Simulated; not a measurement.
# Ce3CuI3, a composed functional: a self-consistent calculation at fixed positions

Program: an electronic-structure code (development build), plane waves with its own PAW datasets. The cell is a known structure type with other elements put in, at an estimated volume. It was generated, and needn't be a real material.

## Input

Lengths are in Å, energies in eV and positions fractional. Keys for the starting density, mixing and convergence are left out.

```yaml
crystal:
  lattice:
    - [6.2997384, 0.0, 0.0]
    - [0.0, 6.2997384, 0.0]
    - [0.0, 0.0, 6.2997384]
  atoms:
    - { symbol: Ce, position: [0.5, 0.5, 0.0] }
    - { symbol: Ce, position: [0.0, 0.5, 0.5] }
    - { symbol: Ce, position: [0.5, 0.0, 0.5] }
    - { symbol: Cu, position: [0.5, 0.5, 0.5] }
    - { symbol: I, position: [0.5, 0.0, 0.0] }
    - { symbol: I, position: [0.0, 0.5, 0.0] }
    - { symbol: I, position: [0.0, 0.0, 0.5] }
kpoints:
  mp_grid: { grid: [3, 3, 3], shift: [0.0, 0.0, 0.0] }
magnetization:
  spin_polarized: false
scf:
  occupations: { method: fermi_dirac }
  lower_state_search: "off"
hamiltonian:
  pseudopotentials: { kind: paw }
  xc: { exchange: pbe, correlation: vwn5 }
basis:
  ecutwfc: 420
```

## Result

- Free energy: -49312.2717 eV per cell, -7044.6102 eV per atom (its zero depends on the PAW datasets)
- Energy extrapolated to zero smearing: -49311.7384 eV per cell
- Valence electrons: 106
- k-points at the start of the run: 4
- Spin: not polarised

Electrons near each atom are the smooth valence density's integral over a sphere (radii in Å: Ce 1.40, Cu 1.40, I 1.40). The spheres may overlap, only waves up to 11 Å⁻¹ are summed, and the values aren't ionic charges.

| Atom | Electrons |
|---|---|
| Ce 1 | 9.37 |
| Ce 2 | 9.37 |
| Ce 3 | 9.37 |
| Cu 4 | 18.35 |
| I 5 | 15.25 |
| I 6 | 15.25 |
| I 7 | 15.25 |

Long-wave Fourier components of the smooth valence density, as its integral over the cell times exp(-iG·r), in electrons:

| h k l | d, Å | Re | Im |
|---|---|---|---|
| 0 0 1 | 6.300 | -12.5 | 0.00 |
| 0 1 0 | 6.300 | -12.5 | 0.00 |
| 1 0 0 | 6.300 | -12.5 | 0.00 |
| 0 1 1 | 4.455 | -3.67 | 0.00 |
| 0 1 -1 | 4.455 | -3.67 | 0.00 |
| 1 0 1 | 4.455 | -3.67 | 0.00 |
| 1 0 -1 | 4.455 | -3.67 | 0.00 |
| 1 1 0 | 4.455 | -3.67 | 0.00 |
| 1 -1 0 | 4.455 | -3.67 | 0.00 |
| 1 1 1 | 3.637 | -32.8 | 0.00 |
| 1 1 -1 | 3.637 | -32.8 | 0.00 |
| 1 -1 1 | 3.637 | -32.8 | 0.00 |
| 1 -1 -1 | 3.637 | -32.8 | 0.00 |
| 0 0 2 | 3.150 | 61.6 | 0.00 |

This state isn't known to be the ground state.
